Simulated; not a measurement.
# PdV2Cd4, a composed functional: a self-consistent calculation at fixed positions

Program: an electronic-structure code (development build), plane waves with its own PAW datasets. The cell is a known structure type with other elements put in, at an estimated volume. It was generated, and needn't be a real material.

## Input

Lengths are in Å, energies in eV and positions fractional. Keys for the starting density, mixing and convergence are left out.

```yaml
crystal:
  lattice:
    - [0.0, 3.464363, 0.0]
    - [6.521006, -1.732182, 0.0]
    - [2.791337, 0.0, -5.525906]
  atoms:
    - { symbol: Pd, position: [0.0, 0.0, 0.0] }
    - { symbol: V, position: [0.7408, 0.4816, 0.3049] }
    - { symbol: V, position: [0.2592, 0.5184, 0.6951] }
    - { symbol: Cd, position: [0.6375, 0.275, 0.027] }
    - { symbol: Cd, position: [0.3625, 0.725, 0.973] }
    - { symbol: Cd, position: [0.1108, 0.2216, 0.5512] }
    - { symbol: Cd, position: [0.8892, 0.7784, 0.4488] }
kpoints:
  mp_grid: { grid: [5, 3, 3], shift: [0.0, 0.5, 0.5] }
magnetization:
  spin_polarized: false
scf:
  occupations: { method: fermi_dirac }
  lower_state_search: "off"
hamiltonian:
  pseudopotentials: { kind: paw }
  xc:
    exchange: { pbe: { weight: 1.0, kappa: 0.868, mu: 0.1202 } }
    correlation: lyp
basis:
  ecutwfc: 420
```

## Result

- Free energy: -45324.7866 eV per cell, -6474.9695 eV per atom (its zero depends on the PAW datasets)
- Energy extrapolated to zero smearing: -45324.6358 eV per cell
- Valence electrons: 124
- k-points at the start of the run: 23
- Spin: not polarised

Electrons near each atom are the smooth valence density's integral over a sphere (radii in Å: Pd 1.40, V 1.40, Cd 1.40). The spheres may overlap, only waves up to 11 Å⁻¹ are summed, and the values aren't ionic charges.

| Atom | Electrons |
|---|---|
| Pd 1 | 17.67 |
| V 2 | 12.42 |
| V 3 | 12.42 |
| Cd 4 | 19.08 |
| Cd 5 | 19.08 |
| Cd 6 | 19.17 |
| Cd 7 | 19.17 |

Long-wave Fourier components of the smooth valence density, as its integral over the cell times exp(-iG·r), in electrons:

| h k l | d, Å | Re | Im |
|---|---|---|---|
| 0 1 0 | 5.821 | -5.96 | 0.00 |
| 0 0 1 | 5.526 | 9.43 | 0.00 |
| 0 1 1 | 5.405 | 14.5 | 0.00 |
| 0 1 -1 | 3.328 | 7.22 | 0.00 |
| 1 0 0 | 3.320 | 14.9 | 0.00 |
| 1 -1 0 | 3.320 | 14.9 | 0.00 |
| 0 2 1 | 3.249 | 13.5 | 0.00 |
| 0 1 2 | 3.094 | 0.88 | 0.00 |
| 1 0 1 | 3.023 | -0.20 | 0.00 |
| 1 -1 -1 | 3.023 | -0.20 | 0.00 |
| 0 2 0 | 2.910 | -22.4 | 0.00 |
| 0 0 2 | 2.763 | 43.0 | 0.00 |
| 0 2 2 | 2.703 | -46.6 | 0.00 |
| 1 0 -1 | 2.697 | -45.6 | 0.00 |

This state isn't known to be the ground state.
